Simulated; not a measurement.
# Si2Tm, LDA +U with spin-orbit coupling: a self-consistent calculation at fixed positions

Program: an electronic-structure code (development build), plane waves with its own PAW datasets. The cell is strained, with displaced atoms. It was generated, and needn't be a real material.

## Input

Lengths are in Å, energies in eV and positions fractional. Keys for the starting density, mixing and convergence are left out.

```yaml
crystal:
  lattice:
    - [3.786519, 0.007302, 0.021111]
    - [-1.886936, 3.302635, 0.003455]
    - [0.022852, 0.017512, 4.16492]
  atoms:
    - { symbol: Si, position: [0.395024, 0.672059, 0.519276] }
    - { symbol: Si, position: [0.675758, 0.327421, 0.48315] }
    - { symbol: Tm, position: [0.963756, 0.992968, 0.036562], spin: 2, spin_axis: [0.99998, 0.00193, 0.00558] }
kpoints:
  mp_grid: { grid: [6, 5, 4], shift: [0.0, 0.5, 0.0] }
magnetization:
  noncollinear: true
  spin_orbit: true
scf:
  occupations: { method: fermi_dirac }
hamiltonian:
  pseudopotentials: { kind: paw_fr }
  xc: lda
  hubbard:
    projectors: all-electron-ortho-atomic
    sites: [{ species: Tm, l: f, u_eff: 4.67 }]
basis:
  ecutwfc: 420
```

## Result

- Free energy: -13914.4117 eV per cell, -4638.1372 eV per atom (its zero depends on the PAW datasets)
- Energy extrapolated to zero smearing: -13914.3939 eV per cell
- Valence electrons: 31
- k-points at the start of the run: 120
- Spin: spinor wavefunctions
- Total spin moment of the cell: about (0.1, 0.0, -0.1) μB

Electrons near each atom are the smooth valence density's integral over a sphere (radii in Å: Si 1.40, Tm 1.40). The spheres may overlap, only waves up to 11 Å⁻¹ are summed, and the values aren't ionic charges. The spin moments are the program's own, under a smooth weight round each atom that overlaps its neighbours', so an atom can show some of a neighbour's spin and they needn't add up to the total.

| Atom | Electrons | Spin moment (x, y, z), μB |
|---|---|---|
| Si 1 | 4.00 | 0.00, 0.00, 0.00 |
| Si 2 | 4.00 | 0.00, 0.00, 0.00 |
| Tm 3 | 21.12 | 0.08, 0.01, -0.14 |

Eigenvalues of the Hubbard occupation matrices (spin and orbital together):

- Tm 3 4f: 0.00 0.96 0.96 0.97 0.97 0.98 0.98 0.99 0.99 0.99 0.99 0.99 0.99 0.99

Long-wave Fourier components of the smooth valence density, as its integral over the cell times exp(-iG·r), in electrons:

| h k l | d, Å | Re | Im |
|---|---|---|---|
| 0 0 1 | 4.165 | 13.9 | -4.22 |
| 0 1 0 | 3.306 | 15.3 | 0.74 |
| 1 0 0 | 3.291 | 14.4 | 4.20 |
| 1 -1 0 | 3.280 | 15.3 | 3.30 |
| 0 1 1 | 2.600 | 14.7 | -2.68 |
| 1 0 1 | 2.600 | 15.5 | -0.28 |
| 1 -1 1 | 2.584 | 14.7 | -0.74 |
| 0 1 -1 | 2.579 | 14.6 | 3.89 |
| 1 -1 -1 | 2.570 | 13.7 | 5.62 |
| 1 0 -1 | 2.565 | 13.5 | 6.15 |
| 0 0 2 | 2.082 | 11.1 | -5.33 |
| 1 1 0 | 1.908 | 10.6 | 2.99 |
| 1 -2 0 | 1.902 | 10.8 | 1.58 |
| 2 -1 0 | 1.893 | 9.98 | 4.45 |

This state isn't known to be the ground state. An open f shell has many self-consistent states, and a run often ends in a higher one.
